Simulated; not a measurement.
# AgCoS2, PBE: a self-consistent calculation at fixed positions

Program: an electronic-structure code (development build), plane waves with its own PAW datasets. The cell is a known structure type with other elements put in, at an estimated volume. It was generated, and needn't be a real material.

## Input

Lengths are in Å, energies in eV and positions fractional. Keys for the starting density, mixing and convergence are left out.

```yaml
crystal:
  lattice:
    - [3.43786747, 0.0, 0.0]
    - [-1.71893423, 2.97728235, 0.0]
    - [0.0, 0.0, 6.71857601]
  atoms:
    - { symbol: Ag, position: [0.3333, 0.6667, 0.545] }
    - { symbol: Co, position: [0.0, 0.0, 0.0], spin: 3, spin_axis: [1.0, 0.0, 0.0] }
    - { symbol: S, position: [0.3333, 0.6667, 0.186] }
    - { symbol: S, position: [0.6667, 0.3333, 0.814] }
kpoints:
  mp_grid: { grid: [6, 6, 3], shift: [0.0, 0.0, 0.5] }
magnetization:
  noncollinear: true
  spin_orbit: false
  spin_spiral: { q: [0.456, 0.239, 0.055] }
scf:
  occupations: { method: fermi_dirac }
hamiltonian:
  pseudopotentials: { kind: paw }
  xc: pbe
basis:
  ecutwfc: 420
```

## Result

- Free energy: -14521.6287 eV per cell, -3630.4072 eV per atom (its zero depends on the PAW datasets)
- Energy extrapolated to zero smearing: -14521.6137 eV per cell
- Valence electrons: 48
- k-points at the start of the run: 56
- Spin: spinor wavefunctions, with every site's spin moment under 0.01 μB

Electrons near each atom are the smooth valence density's integral over a sphere (radii in Å: Ag 1.40, Co 1.39, S 1.32). The spheres may overlap, only waves up to 11 Å⁻¹ are summed, and the values aren't ionic charges.

| Atom | Electrons |
|---|---|
| Ag 1 | 18.03 |
| Co 2 | 16.87 |
| S 3 | 5.37 |
| S 4 | 5.42 |

Long-wave Fourier components of the smooth valence density, as its integral over the cell times exp(-iG·r), in electrons:

| h k l | d, Å | Re | Im |
|---|---|---|---|
| 0 0 1 | 6.719 | 3.21 | 4.81 |
| 0 0 2 | 3.359 | 20.4 | -7.27 |
| 0 1 0 | 2.977 | 3.70 | 10.9 |
| 1 0 0 | 2.977 | 3.70 | -10.9 |
| 1 -1 0 | 2.977 | 3.69 | 10.9 |
| 0 1 1 | 2.722 | 17.3 | -11.4 |
| 0 1 -1 | 2.722 | 16.1 | -8.10 |
| 1 0 1 | 2.722 | 16.1 | 8.10 |
| 1 0 -1 | 2.722 | 17.3 | 11.4 |
| 1 -1 1 | 2.722 | 17.3 | -11.4 |
| 1 -1 -1 | 2.722 | 16.1 | -8.10 |
| 0 0 3 | 2.240 | 1.69 | 7.23 |
| 0 1 2 | 2.228 | 13.2 | 9.63 |
| 0 1 -2 | 2.228 | 1.18 | 4.48 |

This state isn't known to be the ground state.
